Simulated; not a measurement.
# B3H6NaSr4, r2SCAN: a self-consistent calculation at fixed positions

Program: an electronic-structure code (development build), plane waves with its own PAW datasets. The cell is a known structure type with other elements put in, then strained and with its atoms displaced. It was generated, and needn't be a real material.

## Input

Lengths are in Å, energies in eV and positions fractional. Keys for the starting density, mixing and convergence are left out.

```yaml
crystal:
  lattice:
    - [-3.806866, 3.812384, 3.797911]
    - [3.821448, -3.797127, 3.797237]
    - [3.801662, 3.791923, -3.782654]
  atoms:
    - { symbol: B, position: [0.037657, 0.519795, 0.511221] }
    - { symbol: B, position: [0.492052, 0.004476, 0.496903] }
    - { symbol: B, position: [0.509828, 0.497409, 0.012005] }
    - { symbol: H, position: [0.027459, 0.336404, 0.347155] }
    - { symbol: H, position: [0.334786, 0.004823, 0.328891] }
    - { symbol: H, position: [0.989346, 0.673081, 0.679473] }
    - { symbol: H, position: [0.687767, 0.998233, 0.678673] }
    - { symbol: H, position: [0.342046, 0.322959, 0.013877] }
    - { symbol: H, position: [0.680361, 0.688529, 0.020493] }
    - { symbol: Na, position: [0.009928, 0.021855, 0.000186] }
    - { symbol: Sr, position: [0.494003, 0.493715, 0.484303] }
    - { symbol: Sr, position: [0.494553, 0.994814, 0.994501] }
    - { symbol: Sr, position: [0.983401, 0.987726, 0.495196] }
    - { symbol: Sr, position: [0.000458, 0.49471, 0.999554] }
kpoints:
  mp_grid: { grid: [4, 4, 4], shift: [0.0, 0.0, 0.5] }
magnetization:
  spin_polarized: false
scf:
  occupations: { method: cold, width: 0.0415 }
  lower_state_search: "off"
hamiltonian:
  pseudopotentials: { kind: paw }
  xc: r2scan
basis:
  ecutwfc: 500
```

## Result

- Free energy: -16270.2007 eV per cell, -1162.1572 eV per atom (its zero depends on the PAW datasets)
- Energy extrapolated to zero smearing: -16270.2002 eV per cell
- Valence electrons: 64
- k-points at the start of the run: 32
- Spin: not polarised

Electrons near each atom are the smooth valence density's integral over a sphere (radii in Å: B 1.15, H 0.66, Na 1.40, Sr 1.40). The spheres may overlap, only waves up to 11 Å⁻¹ are summed, and the values aren't ionic charges.

| Atom | Electrons |
|---|---|
| B 1 | 2.58 |
| B 2 | 2.61 |
| B 3 | 2.63 |
| H 4 | 0.72 |
| H 5 | 0.75 |
| H 6 | 0.66 |
| H 7 | 0.65 |
| H 8 | 0.72 |
| H 9 | 0.69 |
| Na 10 | 8.53 |
| Sr 11 | 8.05 |
| Sr 12 | 8.04 |
| Sr 13 | 8.04 |
| Sr 14 | 8.03 |

Long-wave Fourier components of the smooth valence density, as its integral over the cell times exp(-iG·r), in electrons:

| h k l | d, Å | Re | Im |
|---|---|---|---|
| 0 1 0 | 5.391 | 5.51 | -0.54 |
| 1 -1 0 | 5.387 | 5.72 | 0.93 |
| 1 0 0 | 5.385 | 5.38 | -0.79 |
| 0 0 1 | 5.380 | 5.47 | -0.81 |
| 1 0 -1 | 5.370 | 5.60 | -1.20 |
| 0 1 -1 | 5.363 | 5.57 | -2.33 |
| 1 -1 -1 | 3.812 | -8.26 | 1.60 |
| 1 -1 1 | 3.802 | -8.33 | -1.16 |
| 1 1 -1 | 3.797 | -8.33 | -3.13 |
| 0 1 1 | 3.114 | 3.50 | -0.62 |
| 1 -2 0 | 3.112 | 3.51 | 1.21 |
| 1 1 0 | 3.111 | 3.17 | 0.12 |
| 1 0 1 | 3.110 | 3.32 | 0.34 |
| 2 -1 0 | 3.109 | 3.61 | 2.04 |

This state isn't known to be the ground state.
